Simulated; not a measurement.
# DyC2Ni, PBE: a self-consistent calculation at fixed positions

Program: an electronic-structure code (development build), plane waves with its own PAW datasets. The cell is strained, with displaced atoms. It was generated, and needn't be a real material.

## Input

Lengths are in Å, energies in eV and positions fractional. Keys for the starting density, mixing and convergence are left out.

```yaml
crystal:
  lattice:
    - [-3.495806, 0.004613, 0.028413]
    - [-0.021154, -2.203621, 3.010685]
    - [-0.026985, 2.224486, 3.026253]
  atoms:
    - { symbol: Dy, position: [0.983096, 0.026665, 0.028306] }
    - { symbol: C, position: [0.521784, 0.118534, 0.436004] }
    - { symbol: C, position: [0.485727, 0.501781, 0.115351] }
    - { symbol: Ni, position: [0.502391, 0.616703, 0.617926] }
kpoints:
  mp_grid: { grid: [5, 5, 5], shift: [0.5, 0.0, 0.5] }
magnetization:
  spin_polarized: true
scf:
  occupations: { method: fermi_dirac }
hamiltonian:
  pseudopotentials: { kind: paw }
  xc: pbe
basis:
  ecutwfc: 420
```

## Result

- Free energy: -16947.0135 eV per cell, -4236.7534 eV per atom (its zero depends on the PAW datasets)
- Energy extrapolated to zero smearing: -16946.9305 eV per cell
- Valence electrons: 46
- k-points at the start of the run: 63
- Spin: collinear
- Total spin moment of the cell: about 4.8 μB

Electrons near each atom are the smooth valence density's integral over a sphere (radii in Å: Dy 1.40, C 1.06, Ni 1.38). The spheres may overlap, only waves up to 11 Å⁻¹ are summed, and the values aren't ionic charges. The spin moments are the program's own, from other spheres that don't overlap.

| Atom | Electrons | Spin moment, μB |
|---|---|---|
| Dy 1 | 18.01 | 4.70 |
| C 2 | 4.06 | -0.01 |
| C 3 | 4.06 | -0.01 |
| Ni 4 | 18.74 | 0.01 |

Long-wave Fourier components of the smooth valence density, as its integral over the cell times exp(-iG·r), in electrons:

| h k l | d, Å | Re | Im |
|---|---|---|---|
| 0 0 1 | 3.582 | 2.62 | 4.53 |
| 0 1 0 | 3.559 | 2.31 | 5.66 |
| 1 0 0 | 3.495 | -6.00 | 1.84 |
| 0 1 1 | 3.018 | 9.16 | -15.5 |
| 1 0 1 | 2.516 | 20.1 | -7.69 |
| 1 1 0 | 2.503 | 20.5 | -7.47 |
| 1 0 -1 | 2.487 | 19.8 | 8.89 |
| 1 -1 0 | 2.485 | 19.8 | 10.2 |
| 1 1 1 | 2.303 | 11.5 | 7.52 |
| 1 -1 -1 | 2.266 | 10.2 | -5.71 |
| 0 1 -1 | 2.214 | 19.1 | 0.61 |
| 1 -1 1 | 1.873 | -0.59 | 1.24 |
| 1 1 -1 | 1.868 | -1.01 | 0.72 |
| 0 1 2 | 1.837 | 13.2 | 4.94 |

This state isn't known to be the ground state. An open f shell has many self-consistent states, and a run often ends in a higher one.
